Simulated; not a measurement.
# CuOsF2, PBE: a self-consistent calculation at fixed positions

Program: an electronic-structure code (development build), plane waves with its own PAW datasets. The cell is a known structure type with other elements put in, at an estimated volume. It was generated, and needn't be a real material.

## Input

Lengths are in Å, energies in eV and positions fractional. Keys for the starting density, mixing and convergence are left out.

```yaml
crystal:
  lattice:
    - [0.73742347, -2.99097296, 0.0]
    - [0.73742347, -1.40457751, -2.64066087]
    - [5.6969612, 2.99097296, 0.0]
  atoms:
    - { symbol: Cu, position: [0.0, 0.0, 0.0], spin: 1, spin_axis: [1.0, 0.0, 0.0] }
    - { symbol: Os, position: [0.0, 0.5, 0.5], spin: 2, spin_axis: [1.0, 0.0, 0.0] }
    - { symbol: F, position: [0.222, 0.889, 0.333] }
    - { symbol: F, position: [0.778, 0.111, 0.667] }
kpoints:
  mp_grid: { grid: [7, 7, 3], shift: [0.0, 0.0, 0.0] }
magnetization:
  noncollinear: true
  spin_orbit: false
  spin_spiral: { q: [-0.341, -0.348, 0.199] }
scf:
  occupations: { method: gaussian, width: 0.0243 }
hamiltonian:
  pseudopotentials: { kind: paw }
  xc: pbe
basis:
  ecutwfc: 420
```

## Result

- Free energy: -19618.4748 eV per cell, -4904.6187 eV per atom (its zero depends on the PAW datasets)
- Energy extrapolated to zero smearing: -19618.4746 eV per cell
- Valence electrons: 49
- k-points at the start of the run: 74
- Spin: spinor wavefunctions, with every site's spin moment under 0.01 μB

Electrons near each atom are the smooth valence density's integral over a sphere (radii in Å: Cu 1.40, Os 1.40, F 0.96). The spheres may overlap, only waves up to 11 Å⁻¹ are summed, and the values aren't ionic charges.

| Atom | Electrons |
|---|---|
| Cu 1 | 18.35 |
| Os 2 | 15.22 |
| F 3 | 6.81 |
| F 4 | 6.81 |

Long-wave Fourier components of the smooth valence density, as its integral over the cell times exp(-iG·r), in electrons:

| h k l | d, Å | Re | Im |
|---|---|---|---|
| 0 0 1 | 6.184 | -2.54 | 0.00 |
| 0 0 2 | 3.092 | 18.7 | 0.00 |
| 0 1 0 | 2.641 | 13.3 | 0.00 |
| 1 1 0 | 2.641 | 13.3 | 0.00 |
| 1 0 -1 | 2.641 | 13.3 | 0.00 |
| 0 1 1 | 2.564 | 22.8 | 0.00 |
| 1 1 -1 | 2.564 | 22.8 | 0.00 |
| 1 0 0 | 2.564 | 22.8 | 0.00 |
| 0 1 -1 | 2.312 | 10.9 | 0.00 |
| 1 0 -2 | 2.312 | 10.9 | 0.00 |
| 1 1 1 | 2.312 | 10.9 | 0.00 |
| 0 1 2 | 2.166 | -1.79 | 0.00 |
| 1 0 1 | 2.166 | -1.79 | 0.00 |
| 1 1 -2 | 2.166 | -1.78 | 0.00 |

This state isn't known to be the ground state.
